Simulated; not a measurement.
# Ti10Sb, a composed functional: a self-consistent calculation at fixed positions

Program: an electronic-structure code (development build), plane waves with its own PAW datasets. The system is an isolated atom, molecule or cluster in a periodic box.

## Input

Lengths are in Å, energies in eV and positions fractional. Keys for the starting density, mixing and convergence are left out.

```yaml
crystal:
  lattice:
    - [12.198163, 0.0, 0.0]
    - [0.0, 12.105221, 0.0]
    - [0.0, 0.0, 12.291954]
  atoms:
    - { symbol: Ti, position: [0.694993772, 0.523042685, 0.638986974] }
    - { symbol: Ti, position: [0.639553886, 0.692773364, 0.470995283] }
    - { symbol: Ti, position: [0.379623545, 0.669702705, 0.534148003] }
    - { symbol: Ti, position: [0.434845271, 0.504676241, 0.697440598] }
    - { symbol: Ti, position: [0.531638839, 0.336243609, 0.338064883] }
    - { symbol: Ti, position: [0.695114215, 0.450757462, 0.389974253] }
    - { symbol: Sb, position: [0.509245629, 0.490268568, 0.491132393] }
    - { symbol: Ti, position: [0.502055112, 0.598319222, 0.302559402] }
    - { symbol: Ti, position: [0.362631252, 0.307226636, 0.533656897] }
    - { symbol: Ti, position: [0.304885785, 0.47069689, 0.370775554] }
    - { symbol: Ti, position: [0.597422648, 0.312065933, 0.589259308] }
kpoints:
  mp_grid: { grid: [1, 1, 1], shift: [0.0, 0.0, 0.0] }
magnetization:
  spin_polarized: false
scf:
  occupations: { method: methfessel_paxton, width: 0.0243 }
  lower_state_search: "off"
hamiltonian:
  pseudopotentials: { kind: paw }
  xc:
    exchange: { pbe: { weight: 1.0, kappa: 0.54, mu: 0.2008 } }
    correlation: pbe
basis:
  ecutwfc: 420
```

## Result

- Free energy: -31343.1299 eV per cell, -2849.3754 eV per atom (its zero depends on the PAW datasets)
- Energy extrapolated to zero smearing: -31343.1281 eV per cell
- Valence electrons: 135
- k-points at the start of the run: 1
- Spin: not polarised

Electrons near each atom are the smooth valence density's integral over a sphere (radii in Å: Ti 1.40, Sb 1.40). The spheres may overlap, only waves up to 11 Å⁻¹ are summed, and the values aren't ionic charges.

| Atom | Electrons |
|---|---|
| Ti 1 | 10.55 |
| Ti 2 | 10.55 |
| Ti 3 | 10.55 |
| Ti 4 | 10.57 |
| Ti 5 | 10.74 |
| Ti 6 | 10.77 |
| Sb 7 | 13.52 |
| Ti 8 | 10.63 |
| Ti 9 | 10.56 |
| Ti 10 | 10.55 |
| Ti 11 | 10.63 |

Long-wave Fourier components of the smooth valence density, as its integral over the cell times exp(-iG·r), in electrons:

| h k l | d, Å | Re | Im |
|---|---|---|---|
| 0 0 1 | 12.292 | -96.2 | -8.62 |
| 1 0 0 | 12.198 | -92.6 | 8.39 |
| 0 1 0 | 12.105 | -93.3 | -8.30 |
| 1 0 1 | 8.658 | 63.3 | 0.12 |
| 1 0 -1 | 8.658 | 65.7 | -12.7 |
| 0 1 1 | 8.625 | 63.3 | 12.2 |
| 0 1 -1 | 8.625 | 62.9 | -0.62 |
| 1 1 0 | 8.592 | 60.9 | -0.27 |
| 1 -1 0 | 8.592 | 64.1 | -12.7 |
| 1 1 1 | 7.042 | -37.3 | -1.93 |
| 1 1 -1 | 7.042 | -39.8 | 3.59 |
| 1 -1 1 | 7.042 | -39.5 | 5.29 |
| 1 -1 -1 | 7.042 | -48.4 | 15.1 |
| 0 0 2 | 6.146 | 25.1 | 7.06 |

This state isn't known to be the ground state.
